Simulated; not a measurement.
# V2SiMn3Dy3, PBE: a self-consistent calculation at fixed positions

Program: an electronic-structure code (development build), plane waves with its own PAW datasets. The cell is a known structure type with other elements put in, at an estimated volume. It was generated, and needn't be a real material.

## Input

Lengths are in Å, energies in eV and positions fractional. Keys for the starting density, mixing and convergence are left out.

```yaml
crystal:
  lattice:
    - [6.81442207, 0.0, 0.0]
    - [-3.40721054, 5.90146735, 0.0]
    - [0.0, 0.0, 4.16024001]
  atoms:
    - { symbol: V, position: [0.3333, 0.6667, 0.0] }
    - { symbol: V, position: [0.6667, 0.3333, 0.0] }
    - { symbol: Si, position: [0.0, 0.0, 0.5] }
    - { symbol: Mn, position: [0.257, 0.0, 0.0] }
    - { symbol: Mn, position: [0.743, 0.743, 0.0] }
    - { symbol: Mn, position: [0.0, 0.257, 0.0] }
    - { symbol: Dy, position: [0.563, 0.0, 0.5] }
    - { symbol: Dy, position: [0.437, 0.437, 0.5] }
    - { symbol: Dy, position: [0.0, 0.563, 0.5] }
kpoints:
  mp_grid: { grid: [3, 3, 4], shift: [0.0, 0.0, 0.5] }
magnetization:
  spin_polarized: true
scf:
  occupations: { method: fermi_dirac }
hamiltonian:
  pseudopotentials: { kind: paw }
  xc: pbe
basis:
  ecutwfc: 420
```

## Result

- Free energy: -49971.5458 eV per cell, -5552.3940 eV per atom (its zero depends on the PAW datasets)
- Energy extrapolated to zero smearing: -49971.1934 eV per cell
- Valence electrons: 135
- k-points at the start of the run: 8
- Spin: collinear
- Total spin moment of the cell: about 19.1 μB

Electrons near each atom are the smooth valence density's integral over a sphere (radii in Å: V 1.40, Si 1.40, Mn 1.40, Dy 1.40). The spheres may overlap, only waves up to 11 Å⁻¹ are summed, and the values aren't ionic charges. The spin moments are the program's own, from other spheres that don't overlap.

| Atom | Electrons | Spin moment, μB |
|---|---|---|
| V 1 | 12.31 | -1.68 |
| V 2 | 12.31 | -1.68 |
| Si 3 | 3.30 | -0.13 |
| Mn 4 | 14.36 | 2.90 |
| Mn 5 | 14.35 | 2.90 |
| Mn 6 | 14.36 | 2.90 |
| Dy 7 | 17.97 | 4.70 |
| Dy 8 | 17.97 | 4.70 |
| Dy 9 | 17.97 | 4.70 |

Long-wave Fourier components of the smooth valence density, as its integral over the cell times exp(-iG·r), in electrons:

| h k l | d, Å | Re | Im |
|---|---|---|---|
| 0 1 0 | 5.902 | -10.9 | 0.00 |
| 1 0 0 | 5.902 | -10.9 | 0.00 |
| 1 -1 0 | 5.902 | -10.9 | 0.00 |
| 0 0 1 | 4.160 | 9.07 | 0.00 |
| 1 1 0 | 3.407 | -8.06 | -3.05 |
| 1 -2 0 | 3.407 | -8.06 | -3.05 |
| 2 -1 0 | 3.407 | -8.06 | 3.05 |
| 0 1 1 | 3.400 | 11.1 | 0.00 |
| 0 1 -1 | 3.400 | 11.1 | 0.00 |
| 1 0 1 | 3.400 | 11.1 | 0.00 |
| 1 0 -1 | 3.400 | 11.1 | 0.00 |
| 1 -1 1 | 3.400 | 11.1 | 0.00 |
| 1 -1 -1 | 3.400 | 11.1 | 0.00 |
| 0 2 0 | 2.951 | 12.5 | 0.00 |

This state isn't known to be the ground state. An open f shell has many self-consistent states, and a run often ends in a higher one.
